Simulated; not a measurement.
# Ga8N7, PBE: a self-consistent calculation at fixed positions

Program: an electronic-structure code (development build), plane waves with its own PAW datasets. The cell is a crystal's, with a point defect. It was generated, and needn't be a real material.

## Input

Lengths are in Å, energies in eV and positions fractional. Keys for the starting density, mixing and convergence are left out.

```yaml
crystal:
  lattice:
    - [0.0, 4.47136019, 4.47136019]
    - [4.47136019, 0.0, 4.47136019]
    - [4.47136019, 4.47136019, 0.0]
  atoms:
    - { symbol: Ga, position: [0.0, 0.0, 0.0] }
    - { symbol: Ga, position: [0.0, 0.0, 0.5] }
    - { symbol: Ga, position: [0.0, 0.5, 0.0] }
    - { symbol: Ga, position: [0.0, 0.5, 0.5], spin: 0.25 }
    - { symbol: Ga, position: [0.5, 0.0, 0.0] }
    - { symbol: Ga, position: [0.5, 0.0, 0.5], spin: 0.25 }
    - { symbol: Ga, position: [0.5, 0.5, 0.0], spin: 0.25 }
    - { symbol: Ga, position: [0.5, 0.5, 0.5], spin: 0.25 }
    - { symbol: "N", position: [0.125, 0.125, 0.125] }
    - { symbol: "N", position: [0.125, 0.125, 0.625] }
    - { symbol: "N", position: [0.125, 0.625, 0.125] }
    - { symbol: "N", position: [0.125, 0.625, 0.625] }
    - { symbol: "N", position: [0.625, 0.125, 0.125] }
    - { symbol: "N", position: [0.625, 0.125, 0.625] }
    - { symbol: "N", position: [0.625, 0.625, 0.125] }
kpoints:
  mp_grid: { grid: [4, 4, 4], shift: [0.0, 0.0, 0.0] }
magnetization:
  spin_polarized: true
scf:
  occupations: { method: fermi_dirac }
hamiltonian:
  pseudopotentials: { kind: paw }
  xc: pbe
basis:
  ecutwfc: 420
total_charge: 2
```

## Result

- Free energy: -32976.7964 eV per cell, -2198.4531 eV per atom (its zero depends on the PAW datasets)
- Energy extrapolated to zero smearing: -32976.7234 eV per cell
- Valence electrons: 137
- k-points at the start of the run: 8
- Spin: collinear, with every site's spin moment under 0.01 μB

Electrons near each atom are the smooth valence density's integral over a sphere (radii in Å: Ga 1.40, N 1.02). The spheres may overlap, only waves up to 11 Å⁻¹ are summed, and the values aren't ionic charges.

| Atom | Electrons |
|---|---|
| Ga 1 | 13.01 |
| Ga 2 | 13.01 |
| Ga 3 | 13.01 |
| Ga 4 | 12.63 |
| Ga 5 | 13.01 |
| Ga 6 | 12.63 |
| Ga 7 | 12.63 |
| Ga 8 | 12.63 |
| N 9 | 4.95 |
| N 10 | 4.95 |
| N 11 | 4.95 |
| N 12 | 4.95 |
| N 13 | 4.95 |
| N 14 | 4.95 |
| N 15 | 4.95 |

Long-wave Fourier components of the smooth valence density, as its integral over the cell times exp(-iG·r), in electrons:

| h k l | d, Å | Re | Im |
|---|---|---|---|
| 0 0 1 | 5.163 | 3.25 | -3.21 |
| 0 1 0 | 5.163 | 3.25 | -3.21 |
| 1 0 0 | 5.163 | 3.25 | -3.21 |
| 1 1 1 | 5.163 | -3.25 | -3.21 |
| 0 1 1 | 4.471 | 0.00 | 4.31 |
| 1 0 1 | 4.471 | 0.00 | 4.31 |
| 1 1 0 | 4.471 | 0.00 | 4.31 |
| 0 1 -1 | 3.162 | -3.61 | 0.00 |
| 1 0 -1 | 3.162 | -3.61 | 0.00 |
| 1 1 2 | 3.162 | 3.61 | 0.00 |
| 1 2 1 | 3.162 | 3.61 | 0.00 |
| 1 -1 0 | 3.162 | -3.61 | 0.00 |
| 2 1 1 | 3.162 | 3.61 | 0.00 |
| 0 1 2 | 2.696 | -2.18 | -2.19 |

This state isn't known to be the ground state.
